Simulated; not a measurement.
# Co2S2Zn, HSE06: a self-consistent calculation at fixed positions

Program: an electronic-structure code (development build), plane waves with its own PAW datasets. The cell is a crystal's, with a point defect. It was generated, and needn't be a real material.

## Input

Lengths are in Å, energies in eV and positions fractional. Keys for the starting density, mixing and convergence are left out.

```yaml
crystal:
  lattice:
    - [3.595259, -0.000308, 0.002169]
    - [-1.797897, 3.117837, -0.000443]
    - [0.003307, 0.00113, 5.488507]
  atoms:
    - { symbol: Co, position: [0.998617, 0.998945, 0.00663], spin: 3.0 }
    - { symbol: Co, position: [0.990769, 0.029037, 0.505932], spin: -3.0 }
    - { symbol: S, position: [0.335941, 0.682031, 0.20511] }
    - { symbol: S, position: [0.6159, 0.326391, 0.781875] }
    - { symbol: Zn, position: [0.348118, 0.649362, 0.66892] }
kpoints:
  mp_grid: { grid: [6, 6, 4], shift: [0, 0, 0] }
magnetization:
  spin_polarized: true
scf:
  occupations: { method: fermi_dirac }
hamiltonian:
  pseudopotentials: { kind: paw }
  xc: hse06
basis:
  ecutwfc: 420
```

## Result

- Free energy: -15371.2139 eV per cell, -3074.2428 eV per atom (its zero depends on the PAW datasets)
- Energy extrapolated to zero smearing: -15371.2138 eV per cell
- Valence electrons: 58
- k-points at the start of the run: 76
- Spin: collinear
- Total spin moment of the cell: about 0.0 μB

Electrons near each atom are the smooth valence density's integral over a sphere (radii in Å: Co 1.39, S 1.32, Zn 1.40). The spheres may overlap, only waves up to 11 Å⁻¹ are summed, and the values aren't ionic charges. The spin moments are the program's own, from other spheres that don't overlap.

| Atom | Electrons | Spin moment, μB |
|---|---|---|
| Co 1 | 16.98 | 1.73 |
| Co 2 | 16.85 | -1.74 |
| S 3 | 5.56 | 0.01 |
| S 4 | 6.07 | -0.01 |
| Zn 5 | 12.67 | 0.01 |

Long-wave Fourier components of the smooth valence density, as its integral over the cell times exp(-iG·r), in electrons:

| h k l | d, Å | Re | Im |
|---|---|---|---|
| 0 0 1 | 5.489 | -2.88 | 9.11 |
| 0 1 0 | 3.118 | 18.0 | 4.72 |
| 1 -1 0 | 3.115 | 20.4 | 10.8 |
| 1 0 0 | 3.114 | 17.2 | -6.70 |
| 0 0 2 | 2.744 | 15.9 | -9.17 |
| 0 1 1 | 2.711 | 0.37 | -4.95 |
| 0 1 -1 | 2.710 | 3.79 | 3.56 |
| 1 0 1 | 2.710 | 4.11 | -2.24 |
| 1 -1 1 | 2.710 | -1.79 | -7.99 |
| 1 -1 -1 | 2.708 | 4.07 | -4.94 |
| 1 0 -1 | 2.707 | -0.78 | 6.90 |
| 0 1 2 | 2.060 | 27.5 | -2.65 |
| 1 0 2 | 2.060 | 17.6 | 5.15 |
| 1 -1 2 | 2.060 | 27.4 | -0.28 |

This state isn't known to be the ground state. A hybrid can settle in a wrong state on a partly filled d or f shell, so these values are doubtful.
